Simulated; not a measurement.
# Cl2W2, PBE with spin-orbit coupling: a self-consistent calculation at fixed positions

Program: an electronic-structure code (development build), plane waves with its own PAW datasets. The cell is a known structure type with other elements put in, at an estimated volume. It was generated, and needn't be a real material.

## Input

Lengths are in Å, energies in eV and positions fractional. Keys for the starting density, mixing and convergence are left out.

```yaml
crystal:
  lattice:
    - [3.52536001, 0.0, 0.0]
    - [-1.76268051, 3.0530543, 0.0]
    - [0.0, -2.03536615, 8.62009431]
  atoms:
    - { symbol: Cl, position: [0.3883, 0.7766, 0.1649] }
    - { symbol: Cl, position: [0.6117, 0.2234, 0.8351] }
    - { symbol: W, position: [0.21683, 0.43366, 0.65049], spin: 1, spin_axis: [0.0, -0.2298, 0.97324] }
    - { symbol: W, position: [0.78317, 0.56634, 0.34951], spin: 1, spin_axis: [0.0, -0.2298, 0.97324] }
kpoints:
  mp_grid: { grid: [6, 6, 2], shift: [0.0, 0.5, 0.0] }
magnetization:
  noncollinear: true
  spin_orbit: true
scf:
  occupations: { method: fermi_dirac }
hamiltonian:
  pseudopotentials: { kind: paw_fr }
  xc: pbe
basis:
  ecutwfc: 420
```

## Result

- Free energy: -22974.7189 eV per cell, -5743.6797 eV per atom (its zero depends on the PAW datasets)
- Energy extrapolated to zero smearing: -22974.6396 eV per cell
- Valence electrons: 42
- k-points at the start of the run: 24
- Spin: spinor wavefunctions, with every site's spin moment under 0.01 μB

Electrons near each atom are the smooth valence density's integral over a sphere (radii in Å: Cl 1.28, W 1.40). The spheres may overlap, only waves up to 11 Å⁻¹ are summed, and the values aren't ionic charges.

| Atom | Electrons |
|---|---|
| Cl 1 | 6.25 |
| Cl 2 | 6.25 |
| W 3 | 11.91 |
| W 4 | 11.91 |

Long-wave Fourier components of the smooth valence density, as its integral over the cell times exp(-iG·r), in electrons:

| h k l | d, Å | Re | Im |
|---|---|---|---|
| 0 0 1 | 8.620 | -8.50 | 0.00 |
| 0 0 2 | 4.310 | -10.7 | 0.00 |
| 0 1 -1 | 3.032 | -2.27 | 0.00 |
| 1 0 0 | 3.032 | -2.27 | 0.00 |
| 1 -1 0 | 3.032 | -2.27 | 0.00 |
| 0 1 0 | 2.971 | -11.9 | 0.00 |
| 1 0 -1 | 2.971 | -11.9 | 0.00 |
| 1 -1 1 | 2.971 | -11.9 | 0.00 |
| 0 0 3 | 2.873 | 6.53 | 0.00 |
| 0 1 -2 | 2.761 | 3.02 | 0.00 |
| 1 0 1 | 2.761 | 3.02 | 0.00 |
| 1 -1 -1 | 2.761 | 3.02 | 0.00 |
| 0 1 1 | 2.629 | 15.7 | 0.00 |
| 1 -1 2 | 2.629 | 15.7 | 0.00 |

This state isn't known to be the ground state.
